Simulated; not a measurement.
# B3BiO6, a composed functional: a self-consistent calculation at fixed positions

Program: an electronic-structure code (development build), plane waves with its own PAW datasets. The cell is strained, with displaced atoms. It was generated, and needn't be a real material.

## Input

Lengths are in Å, energies in eV and positions fractional. Keys for the starting density, mixing and convergence are left out.

```yaml
crystal:
  lattice:
    - [3.605317, 2.537126, 0.016926]
    - [3.56772, -2.483543, 0.012053]
    - [1.740841, 0.007078, -6.305154]
  atoms:
    - { symbol: B, position: [0.708089, 0.286487, 0.494843] }
    - { symbol: B, position: [0.311192, 0.198985, 0.31175] }
    - { symbol: B, position: [0.803175, 0.688058, 0.689717] }
    - { symbol: Bi, position: [0.990898, 0.006691, 0.996162] }
    - { symbol: O, position: [0.399262, 0.311013, 0.455319] }
    - { symbol: O, position: [0.702319, 0.587447, 0.546449] }
    - { symbol: O, position: [0.50756, 0.101657, 0.120587] }
    - { symbol: O, position: [0.924453, 0.496927, 0.864075] }
    - { symbol: O, position: [0.801196, 0.017703, 0.684046] }
    - { symbol: O, position: [0.961071, 0.208186, 0.314656] }
kpoints:
  mp_grid: { grid: [5, 5, 3], shift: [0.5, 0.0, 0.5] }
magnetization:
  spin_polarized: false
scf:
  occupations: { method: fermi_dirac }
  lower_state_search: "off"
hamiltonian:
  pseudopotentials: { kind: paw }
  xc: { exchange: { pbe: 0.59, rpw86: 0.41 }, correlation: pbe }
basis:
  ecutwfc: 420
```

## Result

- Free energy: -16327.3972 eV per cell, -1632.7397 eV per atom (its zero depends on the PAW datasets)
- Energy extrapolated to zero smearing: -16327.3972 eV per cell
- Valence electrons: 60
- k-points at the start of the run: 38
- Spin: not polarised

Electrons near each atom are the smooth valence density's integral over a sphere (radii in Å: B 1.15, Bi 1.40, O 0.95). The spheres may overlap, only waves up to 11 Å⁻¹ are summed, and the values aren't ionic charges.

| Atom | Electrons |
|---|---|
| B 1 | 5.37 |
| B 2 | 4.84 |
| B 3 | 5.47 |
| Bi 4 | 12.81 |
| O 5 | 6.08 |
| O 6 | 6.08 |
| O 7 | 5.87 |
| O 8 | 5.93 |
| O 9 | 5.96 |
| O 10 | 5.92 |

Long-wave Fourier components of the smooth valence density, as the integral over the cell of the density times exp(-iG·r), in electrons:

| h k l | d, Å | Re | Im |
|---|---|---|---|
| 0 0 1 | 6.312 | 0.81 | 0.68 |
| 1 0 0 | 4.093 | 9.91 | 12.9 |
| 0 1 0 | 4.035 | 8.53 | -12.8 |
| 1 0 1 | 3.704 | 2.25 | 2.33 |
| 0 1 1 | 3.667 | 2.13 | -1.71 |
| 1 1 0 | 3.461 | 1.37 | 1.14 |
| 1 1 1 | 3.438 | 2.26 | -0.13 |
| 1 0 -1 | 3.216 | 19.3 | -8.42 |
| 0 1 -1 | 3.184 | 21.0 | 6.95 |
| 0 0 2 | 3.156 | 8.83 | 0.29 |
| 1 1 -1 | 2.746 | 3.68 | 1.35 |
| 1 1 2 | 2.713 | 10.8 | 0.69 |
| 1 0 2 | 2.708 | 3.61 | 7.39 |
| 0 1 2 | 2.696 | 4.45 | -7.49 |

This state isn't known to be the ground state.
